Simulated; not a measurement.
# Se4Y4F4, r2SCAN: a self-consistent calculation at fixed positions

Program: an electronic-structure code (development build), plane waves with its own PAW datasets. The cell is a slab in vacuum. It was generated, and needn't be a real material.

## Input

Lengths are in Å, energies in eV and positions fractional. Keys for the starting density, mixing and convergence are left out.

```yaml
crystal:
  lattice:
    - [6.271779, 0.0, 0.0]
    - [-0.000423, 4.053888, 0.0]
    - [0.0, 0.0, 19.571867]
  atoms:
    - { symbol: Se, position: [0.231435, 0.245154, 0.407377] }
    - { symbol: Se, position: [0.753673, 0.73293, 0.477444] }
    - { symbol: Se, position: [0.266859, 0.243515, 0.154751] }
    - { symbol: Se, position: [0.730249, 0.787076, 0.23537] }
    - { symbol: "Y", position: [0.034815, 0.272377, 0.270886] }
    - { symbol: "Y", position: [0.988241, 0.762445, 0.108656] }
    - { symbol: "Y", position: [0.452226, 0.28857, 0.023779] }
    - { symbol: "Y", position: [0.496593, 0.728668, 0.363329] }
    - { symbol: F, position: [0.147378, 0.734849, 0.428534] }
    - { symbol: F, position: [0.887527, 0.270726, 0.455803] }
    - { symbol: F, position: [0.398081, 0.78032, 0.17852] }
    - { symbol: F, position: [0.584713, 0.228796, 0.215946] }
kpoints:
  mp_grid: { grid: [3, 5, 1], shift: [0.0, 0.5, 0.0] }
magnetization:
  spin_polarized: false
scf:
  occupations: { method: fermi_dirac }
  lower_state_search: "off"
hamiltonian:
  pseudopotentials: { kind: paw }
  xc: r2scan
basis:
  ecutwfc: 500
```

## Result

- Free energy: -40587.9849 eV per cell, -3382.3321 eV per atom (its zero depends on the PAW datasets)
- Energy extrapolated to zero smearing: -40587.8439 eV per cell
- Valence electrons: 136
- k-points at the start of the run: 8
- Spin: not polarised

Electrons near each atom are the smooth valence density's integral over a sphere (radii in Å: Se 1.40, Y 1.40, F 0.96). The spheres may overlap, only waves up to 11 Å⁻¹ are summed, and the values aren't ionic charges.

| Atom | Electrons |
|---|---|
| Se 1 | 15.10 |
| Se 2 | 14.77 |
| Se 3 | 15.25 |
| Se 4 | 15.17 |
| Y 5 | 8.83 |
| Y 6 | 8.74 |
| Y 7 | 8.66 |
| Y 8 | 8.85 |
| F 9 | 6.70 |
| F 10 | 6.62 |
| F 11 | 6.73 |
| F 12 | 6.73 |

Long-wave Fourier components of the smooth valence density, as the integral over the cell of the density times exp(-iG·r), in electrons:

| h k l | d, Å | Re | Im |
|---|---|---|---|
| 0 0 1 | 19.572 | -16.6 | -84.9 |
| 0 0 2 | 9.786 | 0.19 | 1.55 |
| 0 0 3 | 6.524 | -30.5 | -22.6 |
| 1 0 0 | 6.272 | -2.94 | -5.67 |
| 1 0 1 | 5.973 | -18.2 | -7.72 |
| 1 0 -1 | 5.973 | -4.58 | -14.3 |
| 1 0 2 | 5.280 | 4.94 | 2.26 |
| 1 0 -2 | 5.280 | 6.88 | -5.19 |
| 0 0 4 | 4.893 | 7.64 | 40.7 |
| 1 0 3 | 4.521 | -33.4 | -16.0 |
| 1 0 -3 | 4.521 | 18.7 | 0.34 |
| 0 1 0 | 4.054 | 0.16 | 0.08 |
| 0 1 1 | 3.970 | 1.86 | -14.1 |
| 0 1 -1 | 3.970 | 4.34 | -7.70 |

This state isn't known to be the ground state.
